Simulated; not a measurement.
# Y2Ge4Cu2, r2SCAN: a self-consistent calculation at fixed positions

Program: an electronic-structure code (development build), plane waves with its own PAW datasets. The cell is a known structure type with other elements put in, then strained and with its atoms displaced. It was generated, and needn't be a real material.

## Input

Lengths are in Å, energies in eV and positions fractional. Keys for the starting density, mixing and convergence are left out.

```yaml
crystal:
  lattice:
    - [3.610363, -0.011451, 0.01076]
    - [-0.011451, 3.648533, -0.012683]
    - [0.027346, -0.032233, 9.269661]
  atoms:
    - { symbol: "Y", position: [0.243266, 0.214012, 0.252144] }
    - { symbol: "Y", position: [0.782923, 0.758285, 0.772443] }
    - { symbol: Ge, position: [0.764022, 0.214257, 0.005362] }
    - { symbol: Ge, position: [0.258026, 0.732317, 0.989785] }
    - { symbol: Ge, position: [0.756516, 0.78598, 0.345298] }
    - { symbol: Ge, position: [0.270764, 0.280177, 0.667483] }
    - { symbol: Cu, position: [0.730339, 0.245977, 0.504867] }
    - { symbol: Cu, position: [0.238708, 0.782779, 0.506078] }
kpoints:
  mp_grid: { grid: [5, 5, 2], shift: [0.0, 0.5, 0.5] }
magnetization:
  spin_polarized: false
scf:
  occupations: { method: methfessel_paxton, width: 0.0744 }
  lower_state_search: "off"
hamiltonian:
  pseudopotentials: { kind: paw }
  xc: r2scan
basis:
  ecutwfc: 500
```

## Result

- Free energy: -38194.1569 eV per cell, -4774.2696 eV per atom (its zero depends on the PAW datasets)
- Energy extrapolated to zero smearing: -38194.1564 eV per cell
- Valence electrons: 116
- k-points at the start of the run: 25
- Spin: not polarised

Electrons near each atom are the smooth valence density's integral over a sphere (radii in Å: Y 1.40, Ge 1.40, Cu 1.40). The spheres may overlap, only waves up to 11 Å⁻¹ are summed, and the values aren't ionic charges.

| Atom | Electrons |
|---|---|
| Y 1 | 9.27 |
| Y 2 | 9.31 |
| Ge 3 | 13.31 |
| Ge 4 | 13.31 |
| Ge 5 | 13.67 |
| Ge 6 | 13.55 |
| Cu 7 | 19.27 |
| Cu 8 | 19.24 |

Long-wave Fourier components of the smooth valence density, as its integral over the cell times exp(-iG·r), in electrons:

| h k l | d, Å | Re | Im |
|---|---|---|---|
| 0 0 1 | 9.269 | -23.0 | 2.14 |
| 0 0 2 | 4.635 | 31.3 | 1.63 |
| 0 1 0 | 3.648 | 7.05 | -0.02 |
| 1 0 0 | 3.610 | 0.24 | -0.11 |
| 0 1 -1 | 3.403 | -6.93 | 5.54 |
| 0 1 1 | 3.387 | 1.55 | -3.95 |
| 1 0 1 | 3.371 | 8.61 | -0.37 |
| 1 0 -1 | 3.357 | -5.02 | 0.87 |
| 0 0 3 | 3.090 | 7.50 | 2.04 |
| 0 1 -2 | 2.876 | 22.6 | -1.91 |
| 0 1 2 | 2.857 | -16.4 | 4.40 |
| 1 0 2 | 2.856 | -17.5 | 3.20 |
| 1 0 -2 | 2.840 | 15.2 | -0.04 |
| 1 -1 0 | 2.574 | -17.6 | -0.16 |

This state isn't known to be the ground state.
